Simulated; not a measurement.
# Ga5FCo, a composed functional: a self-consistent calculation at fixed positions

Program: an electronic-structure code (development build), plane waves with its own PAW datasets. The cell is a known structure type with other elements put in, at an estimated volume. It was generated, and needn't be a real material.

## Input

Lengths are in Å, energies in eV and positions fractional. Keys for the starting density, mixing and convergence are left out.

```yaml
crystal:
  lattice:
    - [4.046926, 0.0, 0.0]
    - [0.0, 4.046926, 0.0]
    - [0.0, 0.0, 6.427471]
  atoms:
    - { symbol: Ga, position: [0.0, 0.5, 0.3048] }
    - { symbol: Ga, position: [0.5, 0.0, 0.3048] }
    - { symbol: Ga, position: [0.0, 0.5, 0.6952] }
    - { symbol: Ga, position: [0.5, 0.0, 0.6952] }
    - { symbol: F, position: [0.0, 0.0, 0.0] }
    - { symbol: Co, position: [0.0, 0.0, 0.5] }
    - { symbol: Ga, position: [0.5, 0.5, 0.0] }
kpoints:
  mp_grid: { grid: [3, 3, 2], shift: [0, 0, 0] }
magnetization:
  spin_polarized: false
scf:
  occupations: { method: cold, width: 0.011 }
hamiltonian:
  pseudopotentials: { kind: paw }
  xc:
    exchange: pbe
    correlation: pbe
    exx: { coeff: 0.332, omega: 0.108 }
basis:
  ecutwfc: 420
```

## Result

The hybrid ran on the mesh above. Its free energy and density were then corrected to a 5×5×3 mesh, by adding the change that a PBE run showed between the two meshes.

- Free energy: -24847.6366 eV per cell, -3549.6624 eV per atom (its zero depends on the PAW datasets)
- Valence electrons: 89
- k-points at the start of the run: 6
- Spin: not polarised

Electrons near each atom are the smooth valence density's integral over a sphere (radii in Å: Ga 1.40, F 0.96, Co 1.39). The spheres may overlap, only waves up to 11 Å⁻¹ are summed, and the values aren't ionic charges.

| Atom | Electrons |
|---|---|
| Ga 1 | 12.05 |
| Ga 2 | 12.05 |
| Ga 3 | 12.05 |
| Ga 4 | 12.05 |
| F 5 | 6.68 |
| Co 6 | 17.31 |
| Ga 7 | 11.74 |

Long-wave Fourier components of the smooth valence density, as its integral over the cell times exp(-iG·r), in electrons:

| h k l | d, Å | Re | Im |
|---|---|---|---|
| 0 0 1 | 6.428 | -13.4 | 0.00 |
| 0 1 0 | 4.047 | 10.3 | 0.00 |
| 1 0 0 | 4.047 | 10.3 | 0.00 |
| 0 1 1 | 3.425 | -17.3 | 0.00 |
| 0 1 -1 | 3.425 | -17.3 | 0.00 |
| 1 0 1 | 3.425 | -17.3 | 0.00 |
| 1 0 -1 | 3.425 | -17.3 | 0.00 |
| 0 0 2 | 3.214 | -0.72 | 0.00 |
| 1 1 0 | 2.862 | -8.50 | 0.00 |
| 1 -1 0 | 2.862 | -8.50 | 0.00 |
| 1 1 1 | 2.614 | 13.2 | 0.00 |
| 1 1 -1 | 2.614 | 13.2 | 0.00 |
| 1 -1 1 | 2.614 | 13.2 | 0.00 |
| 1 -1 -1 | 2.614 | 13.2 | 0.00 |

This state isn't known to be the ground state.
